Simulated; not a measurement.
# SnSe2, HSE06: a self-consistent calculation at fixed positions

Program: an electronic-structure code (development build), plane waves with its own PAW datasets. The cell matches entry 1548806 of the Crystallography Open Database, at 1.019 times its volume per atom.

## Input

Lengths are in Å, energies in eV and positions fractional. Keys for the starting density, mixing and convergence are left out.

```yaml
crystal:
  lattice:
    - [3.83098477, 0.0, 0.0]
    - [-1.91549239, 3.31773143, 0.0]
    - [0.0, 0.0, 6.16660748]
  atoms:
    - { symbol: Sn, position: [0.0, 0.0, 0.0] }
    - { symbol: Se, position: [0.3333, 0.6667, 0.249] }
    - { symbol: Se, position: [0.6667, 0.3333, 0.751] }
kpoints:
  mp_grid: { grid: [3, 3, 2], shift: [0, 0, 0] }
magnetization:
  spin_polarized: false
scf:
  occupations: { method: gaussian, width: 0.011 }
hamiltonian:
  pseudopotentials: { kind: paw }
  xc: hse06
basis:
  ecutwfc: 420
```

## Result

The hybrid ran on the mesh above. Its free energy and density were then corrected to a 5×5×3 mesh, by adding the change that a PBE run showed between the two meshes.

- Free energy: -16970.4738 eV per cell, -5656.8246 eV per atom (its zero depends on the PAW datasets)
- Valence electrons: 46
- k-points at the start of the run: 8
- Spin: not polarised

Electrons near each atom are the smooth valence density's integral over a sphere (radii in Å: Sn 1.40, Se 1.40). The spheres may overlap, only waves up to 11 Å⁻¹ are summed, and the values aren't ionic charges.

| Atom | Electrons |
|---|---|
| Sn 1 | 12.19 |
| Se 2 | 15.07 |
| Se 3 | 15.07 |

Long-wave Fourier components of the smooth valence density, as its integral over the cell times exp(-iG·r), in electrons:

| h k l | d, Å | Re | Im |
|---|---|---|---|
| 0 0 1 | 6.167 | 12.1 | 0.00 |
| 0 1 0 | 3.318 | -2.84 | 0.00 |
| 1 0 0 | 3.318 | -2.84 | 0.00 |
| 1 -1 0 | 3.318 | -2.85 | 0.00 |
| 0 0 2 | 3.083 | -13.8 | 0.00 |
| 0 1 1 | 2.922 | 26.4 | 0.00 |
| 0 1 -1 | 2.922 | -10.8 | 0.00 |
| 1 0 1 | 2.922 | -10.8 | 0.00 |
| 1 0 -1 | 2.922 | 26.4 | 0.00 |
| 1 -1 1 | 2.922 | 26.4 | 0.00 |
| 1 -1 -1 | 2.922 | -10.8 | 0.00 |
| 0 1 2 | 2.259 | 15.1 | 0.00 |
| 0 1 -2 | 2.259 | 14.5 | 0.00 |
| 1 0 2 | 2.259 | 14.5 | 0.00 |

This state isn't known to be the ground state.
